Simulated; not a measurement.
# Zn2Hg2, a composed functional: a self-consistent calculation at fixed positions

Program: an electronic-structure code (development build), plane waves with its own PAW datasets. The cell is a known structure type with other elements put in, then strained and with its atoms displaced. It was generated, and needn't be a real material.

## Input

Lengths are in Å, energies in eV and positions fractional. Keys for the starting density, mixing and convergence are left out.

```yaml
crystal:
  lattice:
    - [2.003909, 3.451394, 0.050956]
    - [-2.085866, 3.498712, 0.037618]
    - [0.021366, 0.081921, 6.027255]
  atoms:
    - { symbol: Zn, position: [0.330683, 0.334998, 0.998463] }
    - { symbol: Zn, position: [0.660131, 0.670425, 0.503981] }
    - { symbol: Hg, position: [0.338152, 0.343689, 0.386441] }
    - { symbol: Hg, position: [0.667801, 0.665204, 0.88457] }
kpoints:
  mp_grid: { grid: [5, 5, 3], shift: [0.5, 0.0, 0.5] }
magnetization:
  spin_polarized: false
scf:
  occupations: { method: methfessel_paxton, width: 0.2606 }
  lower_state_search: "off"
hamiltonian:
  pseudopotentials: { kind: paw }
  xc: { exchange: r2scan, correlation: pbesol }
basis:
  ecutwfc: 500
```

## Result

- Free energy: -34342.7016 eV per cell, -8585.6754 eV per atom (its zero depends on the PAW datasets)
- Energy extrapolated to zero smearing: -34342.7006 eV per cell
- Valence electrons: 64
- k-points at the start of the run: 38
- Spin: not polarised

Electrons near each atom are the smooth valence density's integral over a sphere (radii in Å: Zn 1.40, Hg 1.40). The spheres may overlap, only waves up to 11 Å⁻¹ are summed, and the values aren't ionic charges.

| Atom | Electrons |
|---|---|
| Zn 1 | 11.68 |
| Zn 2 | 11.72 |
| Hg 3 | 18.87 |
| Hg 4 | 18.89 |

Long-wave Fourier components of the smooth valence density, as its integral over the cell times exp(-iG·r), in electrons:

| h k l | d, Å | Re | Im |
|---|---|---|---|
| 0 0 1 | 6.026 | -0.14 | 0.53 |
| 0 1 0 | 3.561 | -24.1 | 0.57 |
| 1 0 0 | 3.488 | -23.4 | 0.00 |
| 1 1 0 | 3.473 | -21.7 | 0.49 |
| 0 1 1 | 3.075 | -14.1 | 1.56 |
| 0 1 -1 | 3.056 | 14.5 | 1.15 |
| 1 0 1 | 3.045 | -13.7 | 1.79 |
| 1 1 1 | 3.044 | 14.0 | -3.02 |
| 0 0 2 | 3.013 | 20.1 | 24.6 |
| 1 0 -1 | 2.994 | 15.0 | 1.59 |
| 1 1 -1 | 2.975 | -15.5 | -1.12 |
| 0 1 2 | 2.308 | -8.26 | -9.97 |
| 1 1 2 | 2.306 | -8.98 | -8.32 |
| 1 0 2 | 2.302 | -8.32 | -9.84 |

This state isn't known to be the ground state.
